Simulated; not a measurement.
# SrF4, r2SCAN: a self-consistent calculation at fixed positions

Program: an electronic-structure code (development build), plane waves with its own PAW datasets. The system is an isolated atom, molecule or cluster in a periodic box.

## Input

Lengths are in Å, energies in eV and positions fractional. Keys for the starting density, mixing and convergence are left out.

```yaml
crystal:
  lattice:
    - [13.480542, 0.0, 0.0]
    - [0.0, 13.480542, 0.0]
    - [0.0, 0.0, 13.480542]
  atoms:
    - { symbol: Sr, position: [0.5, 0.5, 0.5] }
    - { symbol: F, position: [0.610018744, 0.610018744, 0.610018744] }
    - { symbol: F, position: [0.610018744, 0.389981256, 0.389981256] }
    - { symbol: F, position: [0.389981256, 0.610018744, 0.389981256] }
    - { symbol: F, position: [0.389981256, 0.389981256, 0.610018744] }
  symmetry: { detect: false, time_reversal: true }
kpoints:
  mp_grid: { grid: [1, 1, 1], shift: [0.0, 0.0, 0.0] }
magnetization:
  spin_polarized: false
scf:
  occupations: { method: gaussian, width: 0.0136 }
  lower_state_search: "off"
hamiltonian:
  pseudopotentials: { kind: paw }
  xc: r2scan
basis:
  ecutwfc: 500
```

## Result

- Free energy: -6789.2401 eV per cell, -1357.8480 eV per atom (its zero depends on the PAW datasets)
- Energy extrapolated to zero smearing: -6789.2295 eV per cell
- Valence electrons: 38
- k-points at the start of the run: 1
- Spin: not polarised

Electrons near each atom are the smooth valence density's integral over a sphere (radii in Å: Sr 1.40, F 0.96). The spheres may overlap, only waves up to 11 Å⁻¹ are summed, and the values aren't ionic charges.

| Atom | Electrons |
|---|---|
| Sr 1 | 7.88 |
| F 2 | 6.49 |
| F 3 | 6.49 |
| F 4 | 6.49 |
| F 5 | 6.49 |

Long-wave Fourier components of the smooth valence density, as its integral over the cell times exp(-iG·r), in electrons:

| h k l | d, Å | Re | Im |
|---|---|---|---|
| 0 0 1 | 13.480 | -30.6 | 0.00 |
| 0 1 0 | 13.480 | -30.6 | 0.00 |
| 1 0 0 | 13.480 | -30.6 | 0.00 |
| 0 1 1 | 9.532 | 25.0 | 0.00 |
| 0 1 -1 | 9.532 | 25.0 | 0.00 |
| 1 0 1 | 9.532 | 25.0 | 0.00 |
| 1 0 -1 | 9.532 | 25.0 | 0.00 |
| 1 1 0 | 9.532 | 25.0 | 0.00 |
| 1 -1 0 | 9.532 | 25.0 | 0.00 |
| 1 1 1 | 7.783 | -20.7 | -7.26 |
| 1 1 -1 | 7.783 | -20.7 | 7.26 |
| 1 -1 1 | 7.783 | -20.7 | 7.26 |
| 1 -1 -1 | 7.783 | -20.7 | -7.26 |
| 0 0 2 | 6.740 | 12.8 | 0.00 |

This state isn't known to be the ground state.
